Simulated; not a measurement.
# PtS4O2, PBE: a self-consistent calculation at fixed positions

Program: an electronic-structure code (development build), plane waves with its own PAW datasets. The system is an isolated atom, molecule or cluster in a periodic box.

## Input

Lengths are in Å, energies in eV and positions fractional. Keys for the starting density, mixing and convergence are left out.

```yaml
crystal:
  lattice:
    - [14.883322, 0.0, 0.0]
    - [0.0, 14.883322, 0.0]
    - [0.0, 0.0, 14.883322]
  atoms:
    - { symbol: Pt, position: [0.5, 0.5, 0.5] }
    - { symbol: S, position: [0.641921082, 0.5, 0.5] }
    - { symbol: S, position: [0.5, 0.641921082, 0.5] }
    - { symbol: S, position: [0.358078918, 0.5, 0.5] }
    - { symbol: S, position: [0.5, 0.358078918, 0.5] }
    - { symbol: O, position: [0.5, 0.5, 0.611657385] }
    - { symbol: O, position: [0.5, 0.5, 0.388342615] }
kpoints:
  mp_grid: { grid: [1, 1, 1], shift: [0.0, 0.0, 0.0] }
magnetization:
  spin_polarized: false
scf:
  occupations: { method: fermi_dirac }
  lower_state_search: "off"
hamiltonian:
  pseudopotentials: { kind: paw }
  xc: pbe
basis:
  ecutwfc: 420
```

## Result

- Free energy: -17248.5529 eV per cell, -2464.0790 eV per atom (its zero depends on the PAW datasets)
- Energy extrapolated to zero smearing: -17248.2170 eV per cell
- Valence electrons: 54
- k-points at the start of the run: 1
- Spin: not polarised

Electrons near each atom are the smooth valence density's integral over a sphere (radii in Å: Pt 1.40, S 1.32, O 0.95). The spheres may overlap, only waves up to 11 Å⁻¹ are summed, and the values aren't ionic charges.

| Atom | Electrons |
|---|---|
| Pt 1 | 19.66 |
| S 2 | 5.30 |
| S 3 | 5.30 |
| S 4 | 5.30 |
| S 5 | 5.30 |
| O 6 | 5.73 |
| O 7 | 5.73 |

Long-wave Fourier components of the smooth valence density, as its integral over the cell times exp(-iG·r), in electrons:

| h k l | d, Å | Re | Im |
|---|---|---|---|
| 0 0 1 | 14.883 | -49.6 | 0.00 |
| 0 1 0 | 14.883 | -48.2 | 0.00 |
| 1 0 0 | 14.883 | -48.2 | 0.00 |
| 0 1 1 | 10.524 | 44.1 | 0.00 |
| 0 1 -1 | 10.524 | 44.1 | 0.00 |
| 1 0 1 | 10.524 | 44.1 | 0.00 |
| 1 0 -1 | 10.524 | 44.1 | 0.00 |
| 1 1 0 | 10.524 | 42.8 | 0.00 |
| 1 -1 0 | 10.524 | 42.8 | 0.00 |
| 1 1 1 | 8.593 | -39.0 | 0.00 |
| 1 1 -1 | 8.593 | -39.0 | 0.00 |
| 1 -1 1 | 8.593 | -39.0 | 0.00 |
| 1 -1 -1 | 8.593 | -39.0 | 0.00 |
| 0 0 2 | 7.442 | 38.8 | 0.00 |

This state isn't known to be the ground state.
